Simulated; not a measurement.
# Br6Au2Rb2Cl, r2SCAN: a self-consistent calculation at fixed positions

Program: an electronic-structure code (development build), plane waves with its own PAW datasets. The cell is a crystal's, with a point defect. It was generated, and needn't be a real material.

## Input

Lengths are in Å, energies in eV and positions fractional. Keys for the starting density, mixing and convergence are left out.

```yaml
crystal:
  lattice:
    - [-0.074832, 7.445659, -0.076558]
    - [3.282976, -3.813663, 5.643618]
    - [5.379204, 3.725637, -5.604529]
  atoms:
    - { symbol: Br, position: [0.277385, 0.218765, 0.606782] }
    - { symbol: Br, position: [0.655378, 0.745099, 0.356989] }
    - { symbol: Au, position: [0.989993, 0.014764, 0.012715] }
    - { symbol: Rb, position: [0.764922, 0.319708, 0.777355] }
    - { symbol: Rb, position: [0.237355, 0.708662, 0.256556] }
    - { symbol: Au, position: [0.476349, 0.497108, 0.492005] }
    - { symbol: Br, position: [0.302089, 0.229738, 0.140923] }
    - { symbol: Br, position: [0.193138, 0.75701, 0.851481] }
    - { symbol: Br, position: [0.74285, 0.745998, 0.82214] }
    - { symbol: Br, position: [0.794025, 0.25292, 0.153359] }
    - { symbol: Cl, position: [0.63309, 0.416819, 0.189442] }
kpoints:
  mp_grid: { grid: [3, 3, 3], shift: [0.5, 0.5, 0.0] }
magnetization:
  spin_polarized: false
scf:
  occupations: { method: methfessel_paxton, width: 0.0871 }
  lower_state_search: "off"
hamiltonian:
  pseudopotentials: { kind: paw }
  xc: r2scan
basis:
  ecutwfc: 500
```

## Result

- Free energy: -50724.4868 eV per cell, -4611.3170 eV per atom (its zero depends on the PAW datasets)
- Energy extrapolated to zero smearing: -50724.4867 eV per cell
- Valence electrons: 105
- k-points at the start of the run: 14
- Spin: not polarised

Electrons near each atom are the smooth valence density's integral over a sphere (radii in Å: Br 1.40, Au 1.40, Rb 1.40, Cl 1.28). The spheres may overlap, only waves up to 11 Å⁻¹ are summed, and the values aren't ionic charges.

| Atom | Electrons |
|---|---|
| Br 1 | 6.36 |
| Br 2 | 6.65 |
| Au 3 | 17.95 |
| Rb 4 | 7.47 |
| Rb 5 | 7.44 |
| Au 6 | 18.43 |
| Br 7 | 6.33 |
| Br 8 | 6.09 |
| Br 9 | 6.16 |
| Br 10 | 6.57 |
| Cl 11 | 6.94 |

Long-wave Fourier components of the smooth valence density, as its integral over the cell times exp(-iG·r), in electrons:

| h k l | d, Å | Re | Im |
|---|---|---|---|
| 0 0 1 | 7.476 | 8.39 | -8.10 |
| 1 -1 1 | 6.255 | -4.96 | -6.45 |
| 0 1 0 | 6.233 | -8.29 | -4.05 |
| 1 0 0 | 6.138 | -5.23 | 2.27 |
| 1 -1 0 | 5.669 | 30.3 | -4.05 |
| 0 1 -1 | 5.590 | 30.4 | -6.80 |
| 1 0 1 | 5.537 | 31.1 | 13.2 |
| 0 1 1 | 4.254 | 26.7 | -0.29 |
| 1 -1 2 | 4.234 | 32.4 | 3.19 |
| 1 0 -1 | 4.216 | 33.7 | 0.80 |
| 1 -2 1 | 3.780 | 32.8 | 2.73 |
| 0 0 2 | 3.738 | 8.08 | -2.16 |
| 2 -1 1 | 3.722 | 32.7 | 9.25 |
| 1 -1 -1 | 3.715 | -7.96 | -1.45 |

This state isn't known to be the ground state.
